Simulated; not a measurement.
# F6PtMn, PBE: a self-consistent calculation at fixed positions

Program: an electronic-structure code (development build), plane waves with its own PAW datasets. The cell is strained, with displaced atoms. It was generated, and needn't be a real material.

## Input

Lengths are in Å, energies in eV and positions fractional. Keys for the starting density, mixing and convergence are left out.

```yaml
crystal:
  lattice:
    - [4.965706, 0.005531, 0.037446]
    - [-2.478063, 4.328746, -0.012673]
    - [0.031702, -2.881161, 4.699044]
  atoms:
    - { symbol: F, position: [0.250851, 0.875526, 0.761944] }
    - { symbol: F, position: [0.876602, 0.102157, 0.759927] }
    - { symbol: F, position: [0.624165, 0.514925, 0.755129] }
    - { symbol: F, position: [0.745374, 0.088453, 0.223229] }
    - { symbol: F, position: [0.113088, 0.884656, 0.229916] }
    - { symbol: F, position: [0.34068, 0.466417, 0.249376] }
    - { symbol: Pt, position: [0.993433, 0.997714, 0.992267] }
    - { symbol: Mn, position: [0.491546, 0.989003, 0.504131] }
kpoints:
  mp_grid: { grid: [4, 5, 4], shift: [0.5, 0.0, 0.0] }
magnetization:
  spin_polarized: false
scf:
  occupations: { method: fermi_dirac }
  lower_state_search: "off"
hamiltonian:
  pseudopotentials: { kind: paw }
  xc: pbe
basis:
  ecutwfc: 420
```

## Result

- Free energy: -21265.4521 eV per cell, -2658.1815 eV per atom (its zero depends on the PAW datasets)
- Energy extrapolated to zero smearing: -21265.3235 eV per cell
- Valence electrons: 75
- k-points at the start of the run: 40
- Spin: not polarised

Electrons near each atom are the smooth valence density's integral over a sphere (radii in Å: F 0.96, Pt 1.40, Mn 1.40). The spheres may overlap, only waves up to 11 Å⁻¹ are summed, and the values aren't ionic charges.

| Atom | Electrons |
|---|---|
| F 1 | 6.77 |
| F 2 | 6.85 |
| F 3 | 6.74 |
| F 4 | 6.81 |
| F 5 | 6.79 |
| F 6 | 6.78 |
| Pt 7 | 18.51 |
| Mn 8 | 14.51 |

Long-wave Fourier components of the smooth valence density, as its integral over the cell times exp(-iG·r), in electrons:

| h k l | d, Å | Re | Im |
|---|---|---|---|
| 0 0 1 | 4.703 | 4.54 | 1.10 |
| 1 0 0 | 4.140 | 2.43 | -0.66 |
| 0 1 -1 | 4.138 | 4.84 | -0.92 |
| 1 -1 0 | 4.103 | 4.35 | 1.76 |
| 0 1 0 | 3.696 | 30.4 | 1.72 |
| 1 -1 1 | 3.693 | 28.4 | 0.04 |
| 1 0 -1 | 3.656 | 29.6 | 2.36 |
| 1 0 1 | 2.749 | 15.4 | 0.56 |
| 0 1 -2 | 2.731 | 14.1 | 1.35 |
| 1 -1 -1 | 2.713 | 14.2 | 0.30 |
| 1 1 -1 | 2.499 | 4.30 | -0.57 |
| 1 -2 1 | 2.494 | 4.52 | -0.36 |
| 2 -1 0 | 2.483 | 5.65 | 1.56 |
| 1 -1 2 | 2.372 | -2.81 | 1.26 |

This state isn't known to be the ground state.
